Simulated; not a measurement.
# Sb4Pd2Ce2, PBE: a self-consistent calculation at fixed positions

Program: an electronic-structure code (development build), plane waves with its own PAW datasets. The cell is a known structure type with other elements put in, at an estimated volume. It was generated, and needn't be a real material.

## Input

Lengths are in Å, energies in eV and positions fractional. Keys for the starting density, mixing and convergence are left out.

```yaml
crystal:
  lattice:
    - [4.41195069, 0.0, 0.0]
    - [0.0, 4.41195069, 0.0]
    - [0.0, 0.0, 9.64199996]
  atoms:
    - { symbol: Sb, position: [0.75, 0.25, 0.5] }
    - { symbol: Sb, position: [0.25, 0.75, 0.5] }
    - { symbol: Pd, position: [0.75, 0.25, 0.0] }
    - { symbol: Pd, position: [0.25, 0.75, 0.0] }
    - { symbol: Ce, position: [0.25, 0.25, 0.2546] }
    - { symbol: Ce, position: [0.75, 0.75, 0.7454] }
    - { symbol: Sb, position: [0.25, 0.25, 0.6545] }
    - { symbol: Sb, position: [0.75, 0.75, 0.3455] }
kpoints:
  mp_grid: { grid: [4, 4, 2], shift: [0.5, 0.5, 0.5] }
magnetization:
  spin_polarized: true
scf:
  occupations: { method: fermi_dirac, width: 0.016 }
hamiltonian:
  pseudopotentials: { kind: paw }
  xc: pbe
basis:
  ecutwfc: 420
```

## Result

- Free energy: -53030.1251 eV per cell, -6628.7656 eV per atom (its zero depends on the PAW datasets)
- Energy extrapolated to zero smearing: -53030.1196 eV per cell
- Valence electrons: 120
- k-points at the start of the run: 3
- Spin: collinear
- Total spin moment of the cell: about 1.5 μB

Electrons near each atom are the smooth valence density's integral over a sphere (radii in Å: Sb 1.40, Pd 1.40, Ce 1.40). The spheres may overlap, only waves up to 11 Å⁻¹ are summed, and the values aren't ionic charges. The spin moments are the program's own, from other spheres that don't overlap.

| Atom | Electrons | Spin moment, μB |
|---|---|---|
| Sb 1 | 13.63 | 0.00 |
| Sb 2 | 13.63 | 0.00 |
| Pd 3 | 16.99 | -0.01 |
| Pd 4 | 16.99 | -0.01 |
| Ce 5 | 9.40 | 0.63 |
| Ce 6 | 9.40 | 0.63 |
| Sb 7 | 13.50 | 0.00 |
| Sb 8 | 13.50 | 0.00 |

Long-wave Fourier components of the smooth valence density, as its integral over the cell times exp(-iG·r), in electrons:

| h k l | d, Å | Re | Im |
|---|---|---|---|
| 0 0 1 | 9.642 | -10.2 | 0.00 |
| 0 0 2 | 4.821 | 29.5 | 0.00 |
| 0 1 1 | 4.012 | 4.41 | 0.00 |
| 0 1 -1 | 4.012 | -4.41 | 0.00 |
| 1 0 1 | 4.012 | 4.41 | 0.00 |
| 1 0 -1 | 4.012 | -4.41 | 0.00 |
| 0 1 2 | 3.255 | -16.8 | 0.00 |
| 0 1 -2 | 3.255 | 16.8 | 0.00 |
| 1 0 2 | 3.255 | -16.8 | 0.00 |
| 1 0 -2 | 3.255 | 16.8 | 0.00 |
| 0 0 3 | 3.214 | 25.2 | 0.00 |
| 1 1 0 | 3.120 | 14.2 | 0.00 |
| 1 -1 0 | 3.120 | -14.2 | 0.00 |
| 1 1 1 | 2.968 | 15.7 | 0.00 |

This state isn't known to be the ground state. An open f shell has many self-consistent states, and a run often ends in a higher one.
